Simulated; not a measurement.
# Ni2CaS2, a composed functional: a self-consistent calculation at fixed positions

Program: an electronic-structure code (development build), plane waves with its own PAW datasets. The cell is a known structure type with other elements put in, at an estimated volume. It was generated, and needn't be a real material.

## Input

Lengths are in Å, energies in eV and positions fractional. Keys for the starting density, mixing and convergence are left out.

```yaml
crystal:
  lattice:
    - [1.928572, 3.340385, 0.0]
    - [-1.928572, 3.340385, 0.0]
    - [0.0, 0.0, 6.385825]
  atoms:
    - { symbol: Ni, position: [0.3333, 0.3334, 0.37649] }
    - { symbol: Ni, position: [0.6667, 0.6666, 0.62351] }
    - { symbol: Ca, position: [0.0, 0.0, 0.0] }
    - { symbol: S, position: [0.3333, 0.3334, 0.7463] }
    - { symbol: S, position: [0.6667, 0.6666, 0.2537] }
kpoints:
  mp_grid: { grid: [3, 3, 2], shift: [0, 0, 0] }
magnetization:
  spin_polarized: false
scf:
  occupations: { method: gaussian, width: 0.0561 }
hamiltonian:
  pseudopotentials: { kind: paw }
  xc: { preset: r2scan0, exx: 0.136 }
basis:
  ecutwfc: 500
```

## Result

The hybrid ran on the mesh above. Its free energy and density were then corrected to a 5×5×3 mesh, by adding the change that an r2SCAN run showed between the two meshes.

- Free energy: -15324.6341 eV per cell, -3064.9268 eV per atom (its zero depends on the PAW datasets)
- Valence electrons: 58
- k-points at the start of the run: 8
- Spin: not polarised

Electrons near each atom are the smooth valence density's integral over a sphere (radii in Å: Ni 1.38, Ca 1.40, S 1.32). The spheres may overlap, only waves up to 11 Å⁻¹ are summed, and the values aren't ionic charges.

| Atom | Electrons |
|---|---|
| Ni 1 | 17.69 |
| Ni 2 | 17.69 |
| Ca 3 | 8.56 |
| S 4 | 5.54 |
| S 5 | 5.54 |

Long-wave Fourier components of the smooth valence density, as its integral over the cell times exp(-iG·r), in electrons:

| h k l | d, Å | Re | Im |
|---|---|---|---|
| 0 0 1 | 6.386 | -15.7 | 0.00 |
| 1 0 0 | 3.340 | -11.3 | 0.00 |
| 1 1 0 | 3.340 | -11.3 | 0.00 |
| 0 1 0 | 3.340 | -11.3 | 0.00 |
| 0 0 2 | 3.193 | 0.62 | 0.00 |
| 1 0 1 | 2.960 | 3.17 | 0.00 |
| 1 0 -1 | 2.960 | 27.3 | 0.00 |
| 1 1 1 | 2.960 | 27.3 | 0.00 |
| 1 1 -1 | 2.960 | 3.17 | 0.00 |
| 0 1 1 | 2.960 | 3.19 | 0.00 |
| 0 1 -1 | 2.960 | 27.3 | 0.00 |
| 1 0 2 | 2.308 | 25.9 | 0.00 |
| 1 0 -2 | 2.308 | -14.8 | 0.00 |
| 1 1 2 | 2.308 | -14.8 | 0.00 |

This state isn't known to be the ground state.
